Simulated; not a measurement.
# Ir2Si2Tm, PBE: a self-consistent calculation at fixed positions

Program: an electronic-structure code (development build), plane waves with its own PAW datasets. The cell is a known structure type with other elements put in, then strained and with its atoms displaced. It was generated, and needn't be a real material.

## Input

Lengths are in Å, energies in eV and positions fractional. Keys for the starting density, mixing and convergence are left out.

```yaml
crystal:
  lattice:
    - [-0.008673, 3.959182, 0.000222]
    - [4.017861, -0.008673, -0.010706]
    - [2.017609, 1.974984, -4.832913]
  atoms:
    - { symbol: Ir, position: [0.723554, 0.264127, 0.514689] }
    - { symbol: Ir, position: [0.310845, 0.758178, 0.506884] }
    - { symbol: Si, position: [0.38543, 0.371862, 0.261046] }
    - { symbol: Si, position: [0.691146, 0.621067, 0.730009] }
    - { symbol: Tm, position: [0.970875, 0.982217, 0.00354] }
kpoints:
  mp_grid: { grid: [5, 5, 4], shift: [0.0, 0.5, 0.0] }
magnetization:
  spin_polarized: false
scf:
  occupations: { method: fermi_dirac }
  lower_state_search: "off"
hamiltonian:
  pseudopotentials: { kind: paw }
  xc: pbe
basis:
  ecutwfc: 420
```

## Result

- Free energy: -38056.7461 eV per cell, -7611.3492 eV per atom (its zero depends on the PAW datasets)
- Energy extrapolated to zero smearing: -38056.5653 eV per cell
- Valence electrons: 65
- k-points at the start of the run: 51
- Spin: not polarised

Electrons near each atom are the smooth valence density's integral over a sphere (radii in Å: Ir 1.40, Si 1.40, Tm 1.40). The spheres may overlap, only waves up to 11 Å⁻¹ are summed, and the values aren't ionic charges.

| Atom | Electrons |
|---|---|
| Ir 1 | 16.68 |
| Ir 2 | 16.65 |
| Si 3 | 4.35 |
| Si 4 | 4.68 |
| Tm 5 | 20.97 |

Long-wave Fourier components of the smooth valence density, as its integral over the cell times exp(-iG·r), in electrons:

| h k l | d, Å | Re | Im |
|---|---|---|---|
| 0 0 1 | 4.828 | -8.36 | 1.43 |
| 0 1 1 | 3.716 | 16.3 | 1.33 |
| 0 1 0 | 3.702 | 14.5 | 1.95 |
| 1 0 0 | 3.663 | 8.90 | 4.40 |
| 1 0 1 | 3.663 | 20.5 | 2.36 |
| 1 -1 0 | 2.826 | -1.07 | 1.24 |
| 1 1 1 | 2.814 | -1.28 | 8.21 |
| 0 1 2 | 2.518 | 14.0 | 1.27 |
| 0 1 -1 | 2.505 | 14.7 | 1.90 |
| 1 0 -1 | 2.498 | 19.4 | 2.40 |
| 1 0 2 | 2.497 | 11.2 | 2.65 |
| 1 -1 -1 | 2.443 | 28.3 | 1.84 |
| 1 1 2 | 2.435 | 27.7 | -1.31 |
| 1 -1 1 | 2.435 | 28.7 | -0.88 |

This state isn't known to be the ground state.
